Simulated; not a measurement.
# SNH3, r2SCAN: a self-consistent calculation at fixed positions

Program: an electronic-structure code (development build), plane waves with its own PAW datasets. The system is an isolated atom, molecule or cluster in a periodic box.

## Input

Lengths are in Å, energies in eV and positions fractional. Keys for the starting density, mixing and convergence are left out.

```yaml
crystal:
  lattice:
    - [9.425051, 0.0, 0.0]
    - [0.0, 10.373432, 0.0]
    - [0.0, 0.0, 9.284836]
  atoms:
    - { symbol: S, position: [0.418404463, 0.415340289, 0.537230222] }
    - { symbol: "N", position: [0.478110038, 0.571293154, 0.557572658] }
    - { symbol: H, position: [0.514281687, 0.380152253, 0.424723031] }
    - { symbol: H, position: [0.465625713, 0.619847747, 0.462256938] }
    - { symbol: H, position: [0.581595537, 0.572241385, 0.575276969] }
kpoints:
  mp_grid: { grid: [1, 1, 1], shift: [0.0, 0.0, 0.0] }
magnetization:
  spin_polarized: false
scf:
  occupations: { method: methfessel_paxton, width: 0.0301 }
  lower_state_search: "off"
hamiltonian:
  pseudopotentials: { kind: paw }
  xc: r2scan
basis:
  ecutwfc: 500
```

## Result

- Free energy: -1338.3358 eV per cell, -267.6672 eV per atom (its zero depends on the PAW datasets)
- Energy extrapolated to zero smearing: -1338.3358 eV per cell
- Valence electrons: 14
- k-points at the start of the run: 1
- Spin: not polarised

Electrons near each atom are the smooth valence density's integral over a sphere (radii in Å: S 1.32, N 1.02, H 0.66). The spheres may overlap, only waves up to 11 Å⁻¹ are summed, and the values aren't ionic charges.

| Atom | Electrons |
|---|---|
| S 1 | 5.68 |
| N 2 | 5.40 |
| H 3 | 0.70 |
| H 4 | 0.95 |
| H 5 | 1.02 |

Long-wave Fourier components of the smooth valence density, as its integral over the cell times exp(-iG·r), in electrons:

| h k l | d, Å | Re | Im |
|---|---|---|---|
| 0 1 0 | 10.373 | -11.4 | -0.39 |
| 1 0 0 | 9.425 | -12.2 | -3.18 |
| 0 0 1 | 9.285 | -12.4 | 2.91 |
| 1 1 0 | 6.976 | 9.02 | 2.54 |
| 1 -1 0 | 6.976 | 11.0 | 2.59 |
| 0 1 1 | 6.918 | 9.66 | -2.18 |
| 0 1 -1 | 6.918 | 10.6 | 2.77 |
| 1 0 1 | 6.614 | 11.4 | 0.28 |
| 1 0 -1 | 6.614 | 10.2 | 5.38 |
| 1 1 1 | 5.577 | -7.99 | -0.27 |
| 1 1 -1 | 5.577 | -8.01 | -4.16 |
| 1 -1 1 | 5.577 | -10.7 | 0.06 |
| 1 -1 -1 | 5.577 | -8.71 | -4.78 |
| 0 2 0 | 5.187 | 5.51 | -0.03 |

This state isn't known to be the ground state.
